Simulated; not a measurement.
# O2S6K6P, a composed functional: a self-consistent calculation at fixed positions

Program: an electronic-structure code (development build), plane waves with its own PAW datasets. The cell is a crystal's, with a point defect. It was generated, and needn't be a real material.

## Input

Lengths are in Å, energies in eV and positions fractional. Keys for the starting density, mixing and convergence are left out.

```yaml
crystal:
  lattice:
    - [5.241592, 6.388679, -0.077655]
    - [5.025867, -6.21099, -0.126684]
    - [0.127459, -0.02519, -6.455273]
  atoms:
    - { symbol: O, position: [0.816172, 0.209398, 0.352392] }
    - { symbol: O, position: [0.199563, 0.813694, 0.888513] }
    - { symbol: S, position: [0.625275, 0.395129, 0.714881] }
    - { symbol: S, position: [0.347971, 0.616614, 0.238864] }
    - { symbol: K, position: [0.299507, 0.067332, 0.728871] }
    - { symbol: K, position: [0.694225, 0.918041, 0.270538] }
    - { symbol: K, position: [0.89239, 0.669828, 0.757904] }
    - { symbol: K, position: [0.100616, 0.326885, 0.25765] }
    - { symbol: S, position: [0.687706, 0.938336, 0.785653] }
    - { symbol: S, position: [0.280192, 0.046192, 0.255281] }
    - { symbol: S, position: [0.047115, 0.342592, 0.807509] }
    - { symbol: S, position: [0.952184, 0.675965, 0.269269] }
    - { symbol: P, position: [0.201112, 0.791362, 0.154654] }
    - { symbol: K, position: [0.360084, 0.640885, 0.699462] }
    - { symbol: K, position: [0.626227, 0.359677, 0.211299] }
kpoints:
  mp_grid: { grid: [3, 3, 3], shift: [0.5, 0.0, 0.0] }
magnetization:
  spin_polarized: false
scf:
  occupations: { method: gaussian, width: 0.1912 }
  lower_state_search: "off"
hamiltonian:
  pseudopotentials: { kind: paw }
  xc: { exchange: { slater: 0.71, rpbe: 0.29 }, correlation: pbe }
total_charge: -1
basis:
  ecutwfc: 420
```

## Result

- Free energy: -16009.3666 eV per cell, -1067.2911 eV per atom (its zero depends on the PAW datasets)
- Energy extrapolated to zero smearing: -16009.1713 eV per cell
- Valence electrons: 108
- k-points at the start of the run: 14
- Spin: not polarised

Electrons near each atom are the smooth valence density's integral over a sphere (radii in Å: O 0.95, S 1.32, K 1.40, P 1.39). The spheres may overlap, only waves up to 11 Å⁻¹ are summed, and the values aren't ionic charges.

| Atom | Electrons |
|---|---|
| O 1 | 5.36 |
| O 2 | 5.68 |
| S 3 | 5.00 |
| S 4 | 5.40 |
| K 5 | 7.94 |
| K 6 | 7.89 |
| K 7 | 7.91 |
| K 8 | 7.97 |
| S 9 | 4.97 |
| S 10 | 5.34 |
| S 11 | 4.96 |
| S 12 | 5.28 |
| P 13 | 5.50 |
| K 14 | 7.90 |
| K 15 | 7.90 |

Long-wave Fourier components of the smooth valence density, as its integral over the cell times exp(-iG·r), in electrons:

| h k l | d, Å | Re | Im |
|---|---|---|---|
| 1 0 0 | 8.091 | 2.67 | -5.21 |
| 0 1 0 | 7.821 | -2.12 | 5.33 |
| 0 0 1 | 6.451 | 2.00 | -4.59 |
| 1 -1 0 | 6.297 | -11.6 | -2.32 |
| 1 1 0 | 5.128 | 2.34 | -1.71 |
| 1 0 1 | 5.109 | 9.02 | -8.71 |
| 0 1 1 | 5.067 | -10.3 | 4.96 |
| 1 0 -1 | 4.982 | -4.09 | -3.43 |
| 0 1 -1 | 4.891 | 11.7 | 6.74 |
| 1 -1 -1 | 4.526 | -11.7 | -7.97 |
| 1 -1 1 | 4.486 | 6.94 | -3.31 |
| 1 1 1 | 4.095 | 5.24 | -3.29 |
| 2 0 0 | 4.046 | -18.8 | -2.60 |
| 1 1 -1 | 3.939 | -2.86 | 3.95 |

This state isn't known to be the ground state.
